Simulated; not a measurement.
# Cd5Se8Tl, PBE: a self-consistent calculation at fixed positions

Program: an electronic-structure code (development build), plane waves with its own PAW datasets. The cell is a known structure type with other elements put in, then strained and with its atoms displaced. It was generated, and needn't be a real material.

## Input

Lengths are in Å, energies in eV and positions fractional. Keys for the starting density, mixing and convergence are left out.

```yaml
crystal:
  lattice:
    - [0.004557, 3.750489, 0.008485]
    - [9.643562, -1.863308, -0.033631]
    - [2.312172, -0.018083, -9.133977]
  atoms:
    - { symbol: Cd, position: [0.131206, 0.305694, 0.500002] }
    - { symbol: Cd, position: [0.849564, 0.706101, 0.487621] }
    - { symbol: Cd, position: [0.731553, 0.576669, 0.854375] }
    - { symbol: Cd, position: [0.220607, 0.411717, 0.134908] }
    - { symbol: Se, position: [0.629425, 0.337595, 0.974445] }
    - { symbol: Se, position: [0.319623, 0.686738, 0.983881] }
    - { symbol: Se, position: [0.92346, 0.844853, 0.665024] }
    - { symbol: Se, position: [0.071624, 0.12011, 0.301643] }
    - { symbol: Cd, position: [0.492277, 0.01863, 0.502414] }
    - { symbol: Se, position: [0.325982, 0.527635, 0.654387] }
    - { symbol: Se, position: [0.797417, 0.499126, 0.350357] }
    - { symbol: Se, position: [0.648154, 0.151001, 0.682202] }
    - { symbol: Se, position: [0.433139, 0.856101, 0.31638] }
    - { symbol: Tl, position: [0.020754, 0.004972, 0.009682] }
kpoints:
  mp_grid: { grid: [5, 2, 2], shift: [0.5, 0.5, 0.5] }
magnetization:
  spin_polarized: false
scf:
  occupations: { method: fermi_dirac }
  lower_state_search: "off"
hamiltonian:
  pseudopotentials: { kind: paw }
  xc: pbe
basis:
  ecutwfc: 420
```

## Result

- Free energy: -96468.4274 eV per cell, -6890.6020 eV per atom (its zero depends on the PAW datasets)
- Energy extrapolated to zero smearing: -96468.2252 eV per cell
- Valence electrons: 241
- k-points at the start of the run: 10
- Spin: not polarised

Electrons near each atom are the smooth valence density's integral over a sphere (radii in Å: Cd 1.40, Se 1.40, Tl 1.40). The spheres may overlap, only waves up to 11 Å⁻¹ are summed, and the values aren't ionic charges.

| Atom | Electrons |
|---|---|
| Cd 1 | 18.78 |
| Cd 2 | 19.00 |
| Cd 3 | 19.11 |
| Cd 4 | 18.78 |
| Se 5 | 15.18 |
| Se 6 | 14.97 |
| Se 7 | 15.08 |
| Se 8 | 14.96 |
| Cd 9 | 19.01 |
| Se 10 | 15.00 |
| Se 11 | 14.95 |
| Se 12 | 15.06 |
| Se 13 | 14.96 |
| Tl 14 | 11.12 |

Long-wave Fourier components of the smooth valence density, as its integral over the cell times exp(-iG·r), in electrons:

| h k l | d, Å | Re | Im |
|---|---|---|---|
| 0 1 0 | 9.344 | -20.1 | 2.03 |
| 0 0 1 | 9.127 | -33.3 | 1.79 |
| 0 1 1 | 7.530 | -40.2 | -9.52 |
| 0 1 -1 | 5.844 | -14.3 | 3.71 |
| 0 2 0 | 4.672 | 14.7 | -3.85 |
| 0 2 1 | 4.654 | 30.1 | -0.31 |
| 0 1 2 | 4.573 | -19.6 | -7.12 |
| 0 0 2 | 4.563 | 34.6 | 3.77 |
| 0 2 -1 | 3.794 | -17.4 | 10.3 |
| 0 2 2 | 3.765 | 0.77 | 7.57 |
| 0 1 -2 | 3.750 | 10.9 | 5.77 |
| 1 0 0 | 3.680 | 1.01 | 3.28 |
| 1 -1 0 | 3.675 | 11.5 | 0.47 |
| 1 -1 -1 | 3.474 | -10.3 | -3.71 |

This state isn't known to be the ground state.
